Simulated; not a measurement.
# Mo10B4Si2, a composed functional: a self-consistent calculation at fixed positions

Program: an electronic-structure code (development build), plane waves with its own PAW datasets. The cell is disordered. It was generated, and needn't be a real material.

## Input

Lengths are in Å, energies in eV and positions fractional. Keys for the starting density, mixing and convergence are left out.

```yaml
crystal:
  lattice:
    - [7.002223, 0.591472, 1.533275]
    - [0.604937, 4.958107, 1.174584]
    - [-1.62281, -0.589266, 5.995772]
  atoms:
    - { symbol: Mo, position: [0.887932, 0.832712, 0.001638] }
    - { symbol: Mo, position: [0.335489, 0.480639, 0.874263] }
    - { symbol: Mo, position: [0.2184, 0.308138, 0.240332] }
    - { symbol: Mo, position: [0.073613, 0.197372, 0.875407] }
    - { symbol: Mo, position: [0.600784, 0.344253, 0.527452] }
    - { symbol: Mo, position: [0.531335, 0.875529, 0.419952] }
    - { symbol: Mo, position: [0.549143, 0.766995, 0.026703] }
    - { symbol: Mo, position: [0.222074, 0.812012, 0.195411] }
    - { symbol: Mo, position: [0.893142, 0.155399, 0.302608] }
    - { symbol: Mo, position: [0.035821, 0.787199, 0.632434] }
    - { symbol: B, position: [0.953508, 0.416849, 0.5489] }
    - { symbol: B, position: [0.632242, 0.184125, 0.880621] }
    - { symbol: B, position: [0.170531, 0.126146, 0.555222] }
    - { symbol: B, position: [0.290086, 0.538061, 0.503076] }
    - { symbol: Si, position: [0.419362, 0.07616, 0.72126] }
    - { symbol: Si, position: [0.760875, 0.486304, 0.821269] }
kpoints:
  mp_grid: { grid: [3, 4, 3], shift: [0.0, 0.0, 0.0] }
magnetization:
  spin_polarized: false
scf:
  occupations: { method: fermi_dirac }
  lower_state_search: "off"
hamiltonian:
  pseudopotentials: { kind: paw }
  xc: { exchange: { rpw86: 0.58, rpbe: 0.42 }, correlation: vwn5 }
basis:
  ecutwfc: 420
```

## Result

- Free energy: -52247.5257 eV per cell, -3265.4704 eV per atom (its zero depends on the PAW datasets)
- Energy extrapolated to zero smearing: -52247.3147 eV per cell
- Valence electrons: 160
- k-points at the start of the run: 19
- Spin: not polarised

Electrons near each atom are the smooth valence density's integral over a sphere (radii in Å: Mo 1.40, B 1.15, Si 1.40). The spheres may overlap, only waves up to 11 Å⁻¹ are summed, and the values aren't ionic charges.

| Atom | Electrons |
|---|---|
| Mo 1 | 13.03 |
| Mo 2 | 13.16 |
| Mo 3 | 13.13 |
| Mo 4 | 13.25 |
| Mo 5 | 13.14 |
| Mo 6 | 12.89 |
| Mo 7 | 13.18 |
| Mo 8 | 13.19 |
| Mo 9 | 12.89 |
| Mo 10 | 13.05 |
| B 11 | 3.03 |
| B 12 | 3.18 |
| B 13 | 3.33 |
| B 14 | 3.16 |
| Si 15 | 4.70 |
| Si 16 | 4.28 |

Long-wave Fourier components of the smooth valence density, as its integral over the cell times exp(-iG·r), in electrons:

| h k l | d, Å | Re | Im |
|---|---|---|---|
| 1 0 0 | 6.953 | 5.39 | -14.6 |
| 0 0 1 | 6.188 | 6.59 | -5.56 |
| 0 1 0 | 4.944 | 8.05 | 3.18 |
| 1 0 -1 | 4.825 | 10.5 | -8.86 |
| 1 1 0 | 4.611 | 10.1 | 1.33 |
| 1 0 1 | 4.443 | 3.11 | -4.63 |
| 0 1 1 | 4.100 | 1.65 | -0.36 |
| 1 1 1 | 3.794 | -18.9 | -0.81 |
| 0 1 -1 | 3.662 | -1.40 | 23.0 |
| 1 -1 0 | 3.624 | 13.6 | 16.0 |
| 1 1 -1 | 3.607 | 4.54 | -3.12 |
| 2 0 0 | 3.476 | 12.4 | -9.18 |
| 1 -1 -1 | 3.317 | 4.69 | 8.00 |
| 2 1 0 | 3.252 | 11.5 | 10.0 |

This state isn't known to be the ground state.
